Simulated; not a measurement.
# O6Ba2Co2, r2SCAN: a self-consistent calculation at fixed positions

Program: an electronic-structure code (development build), plane waves with its own PAW datasets. The cell is strained, with displaced atoms. It was generated, and needn't be a real material.

## Input

Lengths are in Å, energies in eV and positions fractional. Keys for the starting density, mixing and convergence are left out.

```yaml
crystal:
  lattice:
    - [2.877466, 5.09727, -0.060305]
    - [-2.800702, 5.052951, -0.062509]
    - [0.0019, -0.06114, 5.000628]
  atoms:
    - { symbol: O, position: [0.834264, 0.85809, 0.268671] }
    - { symbol: O, position: [0.175115, 0.647734, 0.724646] }
    - { symbol: O, position: [0.338345, 0.806655, 0.199272] }
    - { symbol: O, position: [0.179713, 0.151796, 0.758515] }
    - { symbol: O, position: [0.843329, 0.332781, 0.240224] }
    - { symbol: O, position: [0.671172, 0.130224, 0.749545] }
    - { symbol: Ba, position: [0.344818, 0.342951, 0.243368] }
    - { symbol: Ba, position: [0.664652, 0.664121, 0.707626] }
    - { symbol: Co, position: [0.002814, 0.017412, 0.015158] }
    - { symbol: Co, position: [0.984733, 0.01902, 0.4759] }
kpoints:
  mp_grid: { grid: [4, 4, 4], shift: [0.5, 0.5, 0.0] }
magnetization:
  spin_polarized: false
scf:
  occupations: { method: fermi_dirac, width: 0.0297 }
  lower_state_search: "off"
hamiltonian:
  pseudopotentials: { kind: paw }
  xc: r2scan
basis:
  ecutwfc: 500
```

## Result

- Free energy: -25603.8717 eV per cell, -2560.3872 eV per atom (its zero depends on the PAW datasets)
- Energy extrapolated to zero smearing: -25603.8506 eV per cell
- Valence electrons: 90
- k-points at the start of the run: 32
- Spin: not polarised

Electrons near each atom are the smooth valence density's integral over a sphere (radii in Å: O 0.95, Ba 1.40, Co 1.39). The spheres may overlap, only waves up to 11 Å⁻¹ are summed, and the values aren't ionic charges.

| Atom | Electrons |
|---|---|
| O 1 | 5.58 |
| O 2 | 5.47 |
| O 3 | 5.54 |
| O 4 | 5.52 |
| O 5 | 5.59 |
| O 6 | 5.51 |
| Ba 7 | 7.34 |
| Ba 8 | 7.33 |
| Co 9 | 17.00 |
| Co 10 | 16.93 |

Long-wave Fourier components of the smooth valence density, as its integral over the cell times exp(-iG·r), in electrons:

| h k l | d, Å | Re | Im |
|---|---|---|---|
| 1 1 0 | 5.074 | 29.4 | -0.67 |
| 0 0 1 | 5.000 | -0.51 | -3.55 |
| 1 0 0 | 4.988 | 27.8 | 0.91 |
| 0 1 0 | 4.923 | 28.8 | -2.65 |
| 1 1 -1 | 3.605 | 1.63 | 2.55 |
| 1 0 -1 | 3.551 | -2.05 | -0.07 |
| 0 1 -1 | 3.530 | 1.43 | 0.89 |
| 1 1 1 | 3.518 | 0.73 | -8.78 |
| 1 0 1 | 3.512 | 1.03 | -7.49 |
| 0 1 1 | 3.486 | 1.14 | -3.15 |
| 2 1 0 | 2.926 | 22.0 | -2.06 |
| 1 2 0 | 2.886 | 21.0 | -1.64 |
| 1 -1 0 | 2.839 | 21.4 | 6.53 |
| 2 1 -1 | 2.548 | -1.44 | 0.45 |

This state isn't known to be the ground state.
